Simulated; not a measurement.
# RbZn4As3, PBE: a self-consistent calculation at fixed positions

Program: an electronic-structure code (development build), plane waves with its own PAW datasets. The cell is a known structure type with other elements put in, then strained and with its atoms displaced. It was generated, and needn't be a real material.

## Input

Lengths are in Å, energies in eV and positions fractional. Keys for the starting density, mixing and convergence are left out.

```yaml
crystal:
  lattice:
    - [2.162139, 3.75365, -0.038809]
    - [-2.317984, 3.843628, 0.008466]
    - [-0.072247, -2.578448, 11.361781]
  atoms:
    - { symbol: Rb, position: [0.531107, 0.449299, 0.49757] }
    - { symbol: Zn, position: [0.011791, 0.105765, 0.27963] }
    - { symbol: Zn, position: [0.969445, 0.842076, 0.724576] }
    - { symbol: Zn, position: [0.278511, 0.367438, 0.89742] }
    - { symbol: Zn, position: [0.78042, 0.628121, 0.09355] }
    - { symbol: As, position: [0.159462, 0.295469, 0.655343] }
    - { symbol: As, position: [0.815335, 0.745728, 0.312433] }
    - { symbol: As, position: [0.98163, 0.016795, 0.003002] }
kpoints:
  mp_grid: { grid: [5, 5, 2], shift: [0.0, 0.5, 0.5] }
magnetization:
  spin_polarized: false
scf:
  occupations: { method: fermi_dirac }
  lower_state_search: "off"
hamiltonian:
  pseudopotentials: { kind: paw }
  xc: pbe
basis:
  ecutwfc: 420
```

## Result

- Free energy: -31111.5734 eV per cell, -3888.9467 eV per atom (its zero depends on the PAW datasets)
- Energy extrapolated to zero smearing: -31111.5615 eV per cell
- Valence electrons: 102
- k-points at the start of the run: 25
- Spin: not polarised

Electrons near each atom are the smooth valence density's integral over a sphere (radii in Å: Rb 1.40, Zn 1.40, As 1.40). The spheres may overlap, only waves up to 11 Å⁻¹ are summed, and the values aren't ionic charges.

| Atom | Electrons |
|---|---|
| Rb 1 | 7.57 |
| Zn 2 | 11.20 |
| Zn 3 | 11.15 |
| Zn 4 | 10.92 |
| Zn 5 | 11.11 |
| As 6 | 14.14 |
| As 7 | 14.17 |
| As 8 | 13.96 |

Long-wave Fourier components of the smooth valence density, as its integral over the cell times exp(-iG·r), in electrons:

| h k l | d, Å | Re | Im |
|---|---|---|---|
| 0 0 1 | 11.349 | 7.38 | -1.19 |
| 0 0 2 | 5.675 | -7.15 | -2.32 |
| 0 1 0 | 3.907 | 2.46 | -0.59 |
| 0 1 -1 | 3.814 | -8.46 | 7.14 |
| 0 0 3 | 3.783 | 32.3 | 5.15 |
| 1 1 -1 | 3.776 | 18.9 | 3.04 |
| 1 0 0 | 3.757 | 35.4 | 4.30 |
| 1 0 -1 | 3.717 | -17.5 | 3.15 |
| 1 1 0 | 3.698 | -8.09 | 6.55 |
| 0 1 1 | 3.586 | 19.5 | -2.79 |
| 1 1 -2 | 3.478 | 25.6 | -8.67 |
| 1 0 1 | 3.433 | 32.5 | 0.48 |
| 0 1 -2 | 3.381 | -6.86 | -10.9 |
| 1 0 -2 | 3.344 | -17.3 | 3.99 |

This state isn't known to be the ground state.
